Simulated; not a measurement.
# Bi4As2O10, r2SCAN: a self-consistent calculation at fixed positions

Program: an electronic-structure code (development build), plane waves with its own PAW datasets. The cell is a known structure type with other elements put in, then strained and with its atoms displaced. It was generated, and needn't be a real material.

## Input

Lengths are in Å, energies in eV and positions fractional. Keys for the starting density, mixing and convergence are left out.

```yaml
crystal:
  lattice:
    - [6.948522, -0.078586, 0.077269]
    - [-2.626127, 6.917732, 0.00982]
    - [-0.432733, -2.009905, 5.109264]
  atoms:
    - { symbol: Bi, position: [0.365292, 0.733015, 0.839386] }
    - { symbol: Bi, position: [0.63018, 0.262519, 0.172858] }
    - { symbol: Bi, position: [0.231531, 0.96768, 0.402354] }
    - { symbol: Bi, position: [0.764351, 0.027445, 0.58329] }
    - { symbol: As, position: [0.186793, 0.392941, 0.159791] }
    - { symbol: As, position: [0.81682, 0.62051, 0.844711] }
    - { symbol: O, position: [0.501681, 0.046395, 0.762755] }
    - { symbol: O, position: [0.500565, 0.949063, 0.223757] }
    - { symbol: O, position: [0.226129, 0.623899, 0.412816] }
    - { symbol: O, position: [0.76999, 0.370536, 0.586262] }
    - { symbol: O, position: [0.238198, 0.423988, 0.856081] }
    - { symbol: O, position: [0.777303, 0.58643, 0.14312] }
    - { symbol: O, position: [0.915535, 0.206698, 0.082833] }
    - { symbol: O, position: [0.081537, 0.792414, 0.91742] }
    - { symbol: O, position: [0.352095, 0.278179, 0.26569] }
    - { symbol: O, position: [0.6575, 0.727578, 0.733282] }
kpoints:
  mp_grid: { grid: [3, 3, 4], shift: [0.0, 0.0, 0.5] }
magnetization:
  spin_polarized: false
scf:
  occupations: { method: fermi_dirac }
  lower_state_search: "off"
hamiltonian:
  pseudopotentials: { kind: paw }
  xc: r2scan
basis:
  ecutwfc: 500
```

## Result

- Free energy: -65048.4090 eV per cell, -4065.5256 eV per atom (its zero depends on the PAW datasets)
- Energy extrapolated to zero smearing: -65048.3248 eV per cell
- Valence electrons: 150
- k-points at the start of the run: 18
- Spin: not polarised

Electrons near each atom are the smooth valence density's integral over a sphere (radii in Å: Bi 1.40, As 1.40, O 0.95). The spheres may overlap, only waves up to 11 Å⁻¹ are summed, and the values aren't ionic charges.

| Atom | Electrons |
|---|---|
| Bi 1 | 12.99 |
| Bi 2 | 12.98 |
| Bi 3 | 12.61 |
| Bi 4 | 12.62 |
| As 5 | 15.56 |
| As 6 | 15.75 |
| O 7 | 5.74 |
| O 8 | 5.78 |
| O 9 | 5.76 |
| O 10 | 5.71 |
| O 11 | 5.71 |
| O 12 | 5.71 |
| O 13 | 5.72 |
| O 14 | 5.78 |
| O 15 | 5.78 |
| O 16 | 5.79 |

Long-wave Fourier components of the smooth valence density, as its integral over the cell times exp(-iG·r), in electrons:

| h k l | d, Å | Re | Im |
|---|---|---|---|
| 0 1 0 | 6.423 | -3.60 | 1.53 |
| 1 0 0 | 6.336 | -8.76 | 0.01 |
| 1 -1 0 | 5.855 | -18.8 | 0.30 |
| 0 0 1 | 5.125 | 13.0 | -1.45 |
| 0 1 -1 | 4.977 | 9.83 | 1.71 |
| 1 0 -1 | 4.447 | 22.2 | -1.06 |
| 1 -1 1 | 4.163 | -2.85 | 0.85 |
| 1 1 0 | 3.803 | -8.58 | 2.68 |
| 1 1 -1 | 3.705 | -17.3 | 0.40 |
| 1 0 1 | 3.642 | -14.4 | -0.77 |
| 1 -1 -1 | 3.609 | 8.83 | -0.97 |
| 1 -2 0 | 3.494 | -21.5 | -1.51 |
| 2 -1 0 | 3.452 | 29.2 | -0.09 |
| 0 1 1 | 3.445 | -49.3 | 1.35 |

This state isn't known to be the ground state.
